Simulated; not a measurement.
# O6Na6H6, LDA: a self-consistent calculation at fixed positions

Program: an electronic-structure code (development build), plane waves with its own PAW datasets. The cell is a slab in vacuum. It was generated, and needn't be a real material.

## Input

Lengths are in Å, energies in eV and positions fractional. Keys for the starting density, mixing and convergence are left out.

```yaml
crystal:
  lattice:
    - [3.496686, 0.0, 0.0]
    - [0.026504, -6.082379, 0.0]
    - [0.0, 0.0, 25.51572309]
  atoms:
    - { symbol: O, position: [0.189339, 0.898084, 0.38854608] }
    - { symbol: O, position: [0.163211, 0.079478, 0.51692395] }
    - { symbol: O, position: [0.11516, 0.274071, 0.64904763] }
    - { symbol: O, position: [0.715608, 0.281368, 0.35696186] }
    - { symbol: O, position: [0.665541, 0.487339, 0.4752151] }
    - { symbol: O, position: [0.644818, 0.65126, 0.60057335] }
    - { symbol: Na, position: [0.205838, 0.315964, 0.4155172] }
    - { symbol: Na, position: [0.170405, 0.518007, 0.53985946] }
    - { symbol: Na, position: [0.149291, 0.688937, 0.66687207] }
    - { symbol: Na, position: [0.750424, 0.874163, 0.33312793] }
    - { symbol: Na, position: [0.680353, 0.0481, 0.45863557] }
    - { symbol: Na, position: [0.612286, 0.239651, 0.58432926] }
    - { symbol: H, position: [0.209095, 0.719503, 0.37866283] }
    - { symbol: H, position: [0.149058, 0.925883, 0.50813553] }
    - { symbol: H, position: [0.132853, 0.100048, 0.63282568] }
    - { symbol: H, position: [0.732088, 0.483506, 0.36599096] }
    - { symbol: H, position: [0.675228, 0.645706, 0.49275251] }
    - { symbol: H, position: [0.651464, 0.865152, 0.61716878] }
kpoints:
  mp_grid: { grid: [5, 3, 1], shift: [0.0, 0.5, 0.0] }
magnetization:
  spin_polarized: false
scf:
  occupations: { method: fermi_dirac }
  lower_state_search: "off"
hamiltonian:
  pseudopotentials: { kind: paw }
  xc: lda
efield:
  axis: 3
  dipole_correction: true
  amplitude: 0.037
basis:
  ecutwfc: 420
```

## Result

- Free energy: -12224.5421 eV per cell, -679.1412 eV per atom (its zero depends on the PAW datasets)
- Energy extrapolated to zero smearing: -12224.5334 eV per cell
- Valence electrons: 96
- k-points at the start of the run: 8
- Spin: not polarised

Electrons near each atom are the smooth valence density's integral over a sphere (radii in Å: O 0.95, Na 1.40, H 0.66). The spheres may overlap, only waves up to 11 Å⁻¹ are summed, and the values aren't ionic charges.

| Atom | Electrons |
|---|---|
| O 1 | 5.62 |
| O 2 | 5.77 |
| O 3 | 5.55 |
| O 4 | 5.49 |
| O 5 | 5.65 |
| O 6 | 5.46 |
| Na 7 | 8.41 |
| Na 8 | 8.37 |
| Na 9 | 8.23 |
| Na 10 | 8.41 |
| Na 11 | 8.38 |
| Na 12 | 8.35 |
| H 13 | 0.76 |
| H 14 | 1.08 |
| H 15 | 0.74 |
| H 16 | 0.61 |
| H 17 | 0.86 |
| H 18 | 0.53 |

Long-wave Fourier components of the smooth valence density, as its integral over the cell times exp(-iG·r), in electrons:

| h k l | d, Å | Re | Im |
|---|---|---|---|
| 0 0 1 | 25.516 | -75.0 | -0.61 |
| 0 0 2 | 12.758 | 28.2 | 1.07 |
| 0 0 3 | 8.505 | 10.9 | -1.06 |
| 0 0 4 | 6.379 | -20.2 | 0.37 |
| 0 1 0 | 6.082 | -1.42 | -8.92 |
| 0 1 1 | 5.917 | 0.29 | -0.85 |
| 0 1 -1 | 5.917 | 3.69 | 21.6 |
| 0 1 2 | 5.490 | -0.24 | 2.22 |
| 0 1 -2 | 5.490 | -5.49 | -26.0 |
| 0 0 5 | 5.103 | 5.39 | 0.69 |
| 0 1 3 | 4.947 | -0.14 | 0.37 |
| 0 1 -3 | 4.947 | 5.07 | 16.6 |
| 0 1 4 | 4.402 | 1.86 | 0.95 |
| 0 1 -4 | 4.402 | -2.40 | -0.04 |

This state isn't known to be the ground state.
